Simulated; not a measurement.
# O6Ge2Au2, a composed functional: a self-consistent calculation at fixed positions

Program: an electronic-structure code (development build), plane waves with its own PAW datasets. The cell is a known structure type with other elements put in, at an estimated volume, with no exact symmetry. It was generated, and needn't be a real material.

## Input

Lengths are in Å, energies in eV and positions fractional. Keys for the starting density, mixing and convergence are left out.

```yaml
crystal:
  lattice:
    - [5.33455461, -0.14975549, -0.11551548]
    - [-2.79696938, 4.5779662, 0.06355079]
    - [-0.0235592, -2.99568543, 4.87278391]
  atoms:
    - { symbol: O, position: [0.556971, 0.476625, 0.794755] }
    - { symbol: O, position: [0.281604, 0.791181, 0.733102] }
    - { symbol: O, position: [0.97183, 0.252856, 0.791873] }
    - { symbol: O, position: [0.395931, 0.483758, 0.196715] }
    - { symbol: O, position: [0.670424, 0.121896, 0.189962] }
    - { symbol: O, position: [0.084558, 0.761013, 0.17452] }
    - { symbol: Ge, position: [0.398931, 0.707828, 0.03937] }
    - { symbol: Ge, position: [0.610478, 0.287636, 0.984157] }
    - { symbol: Au, position: [0.118722, 0.24278, 0.400096] }
    - { symbol: Au, position: [0.850678, 0.73608, 0.605571] }
kpoints:
  mp_grid: { grid: [4, 5, 4], shift: [0.0, 0.5, 0.5] }
magnetization:
  spin_polarized: false
scf:
  occupations: { method: fermi_dirac }
  lower_state_search: "off"
hamiltonian:
  pseudopotentials: { kind: paw }
  xc: { exchange: rpw86, correlation: pbe }
basis:
  ecutwfc: 420
```

## Result

- Free energy: -38538.8381 eV per cell, -3853.8838 eV per atom (its zero depends on the PAW datasets)
- Energy extrapolated to zero smearing: -38538.7403 eV per cell
- Valence electrons: 102
- k-points at the start of the run: 40
- Spin: not polarised

Electrons near each atom are the smooth valence density's integral over a sphere (radii in Å: O 0.95, Ge 1.40, Au 1.40). The spheres may overlap, only waves up to 11 Å⁻¹ are summed, and the values aren't ionic charges.

| Atom | Electrons |
|---|---|
| O 1 | 5.72 |
| O 2 | 5.64 |
| O 3 | 5.58 |
| O 4 | 5.75 |
| O 5 | 5.93 |
| O 6 | 5.60 |
| Ge 7 | 14.95 |
| Ge 8 | 13.66 |
| Au 9 | 17.74 |
| Au 10 | 17.73 |

Long-wave Fourier components of the smooth valence density, as its integral over the cell times exp(-iG·r), in electrons:

| h k l | d, Å | Re | Im |
|---|---|---|---|
| 0 0 1 | 4.873 | 6.60 | -0.35 |
| 1 -1 0 | 4.527 | 8.28 | 2.93 |
| 0 1 -1 | 4.298 | 5.65 | 2.12 |
| 1 0 0 | 4.233 | -0.95 | -1.21 |
| 1 -1 1 | 3.885 | -12.1 | 1.32 |
| 1 0 -1 | 3.878 | -18.0 | -1.61 |
| 0 1 0 | 3.832 | -10.6 | 0.07 |
| 1 -1 -1 | 2.942 | -31.1 | -2.00 |
| 0 1 -2 | 2.835 | -32.5 | -1.30 |
| 1 0 1 | 2.780 | -36.1 | 1.75 |
| 1 -2 1 | 2.678 | 24.7 | -1.88 |
| 2 -1 0 | 2.662 | 28.5 | 2.29 |
| 1 1 -1 | 2.551 | 22.8 | 5.13 |
| 1 0 -2 | 2.489 | -14.3 | -0.68 |

This state isn't known to be the ground state.
